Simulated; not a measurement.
# Sr4Ga16, a composed functional: a self-consistent calculation at fixed positions

Program: an electronic-structure code (development build), plane waves with its own PAW datasets. The cell is strained, with displaced atoms. It was generated, and needn't be a real material.

## Input

Lengths are in Å, energies in eV and positions fractional. Keys for the starting density, mixing and convergence are left out.

```yaml
crystal:
  lattice:
    - [-2.225663, 2.236294, 5.27751]
    - [6.724943, 2.378999, 5.238238]
    - [2.368367, 6.694188, -5.212271]
  atoms:
    - { symbol: Sr, position: [0.015672, 0.971373, 0.002722] }
    - { symbol: Sr, position: [0.551361, 0.506243, 0.043794] }
    - { symbol: Sr, position: [0.498423, 0.991621, 0.494201] }
    - { symbol: Sr, position: [0.030813, 0.491507, 0.474751] }
    - { symbol: Ga, position: [0.010532, 0.127338, 0.631949] }
    - { symbol: Ga, position: [0.512873, 0.608772, 0.599417] }
    - { symbol: Ga, position: [0.51553, 0.107666, 0.147421] }
    - { symbol: Ga, position: [0.080982, 0.592555, 0.129255] }
    - { symbol: Ga, position: [0.017941, 0.379405, 0.89864] }
    - { symbol: Ga, position: [0.524011, 0.87748, 0.876733] }
    - { symbol: Ga, position: [0.516309, 0.388045, 0.379004] }
    - { symbol: Ga, position: [0.996242, 0.883628, 0.407988] }
    - { symbol: Ga, position: [0.853154, 0.220784, 0.276672] }
    - { symbol: Ga, position: [0.346743, 0.701523, 0.29199] }
    - { symbol: Ga, position: [0.366039, 0.182225, 0.806447] }
    - { symbol: Ga, position: [0.867229, 0.670785, 0.801563] }
    - { symbol: Ga, position: [0.165513, 0.287264, 0.181925] }
    - { symbol: Ga, position: [0.612858, 0.826477, 0.177114] }
    - { symbol: Ga, position: [0.635233, 0.295388, 0.698104] }
    - { symbol: Ga, position: [0.174637, 0.787506, 0.679266] }
kpoints:
  mp_grid: { grid: [4, 3, 3], shift: [0.0, 0.5, 0.5] }
magnetization:
  spin_polarized: false
scf:
  occupations: { method: fermi_dirac, width: 0.0592 }
  lower_state_search: "off"
hamiltonian:
  pseudopotentials: { kind: paw }
  xc: { exchange: b88, correlation: none }
basis:
  ecutwfc: 420
```

## Result

- Free energy: -74053.6088 eV per cell, -3702.6804 eV per atom (its zero depends on the PAW datasets)
- Energy extrapolated to zero smearing: -74053.5614 eV per cell
- Valence electrons: 248
- k-points at the start of the run: 19
- Spin: not polarised

Electrons near each atom are the smooth valence density's integral over a sphere (radii in Å: Sr 1.40, Ga 1.40). The spheres may overlap, only waves up to 11 Å⁻¹ are summed, and the values aren't ionic charges.

| Atom | Electrons |
|---|---|
| Sr 1 | 8.06 |
| Sr 2 | 8.14 |
| Sr 3 | 8.05 |
| Sr 4 | 8.05 |
| Ga 5 | 12.07 |
| Ga 6 | 12.19 |
| Ga 7 | 12.28 |
| Ga 8 | 12.25 |
| Ga 9 | 12.18 |
| Ga 10 | 12.19 |
| Ga 11 | 12.18 |
| Ga 12 | 12.15 |
| Ga 13 | 12.19 |
| Ga 14 | 12.35 |
| Ga 15 | 12.19 |
| Ga 16 | 12.14 |
| Ga 17 | 12.38 |
| Ga 18 | 12.22 |
| Ga 19 | 12.12 |
| Ga 20 | 12.23 |

Long-wave Fourier components of the smooth valence density, as its integral over the cell times exp(-iG·r), in electrons:

| h k l | d, Å | Re | Im |
|---|---|---|---|
| 0 1 0 | 8.204 | -2.11 | -1.36 |
| 0 0 1 | 8.171 | 1.06 | -6.27 |
| 0 1 1 | 6.423 | -1.52 | 0.12 |
| 1 1 0 | 5.549 | 0.12 | -1.68 |
| 1 0 -1 | 5.538 | 4.78 | -4.38 |
| 1 0 0 | 5.392 | -5.83 | -6.61 |
| 0 1 -1 | 5.313 | 2.66 | -6.09 |
| 1 1 -1 | 5.251 | -61.7 | 2.85 |
| 1 1 1 | 4.130 | -34.4 | -6.31 |
| 1 -1 -1 | 4.129 | -38.9 | 2.34 |
| 0 2 0 | 4.102 | -28.5 | 1.45 |
| 0 0 2 | 4.086 | -33.2 | -10.3 |
| 1 2 0 | 4.074 | -7.99 | 3.94 |
| 1 0 -2 | 4.057 | 14.4 | -4.33 |

This state isn't known to be the ground state.
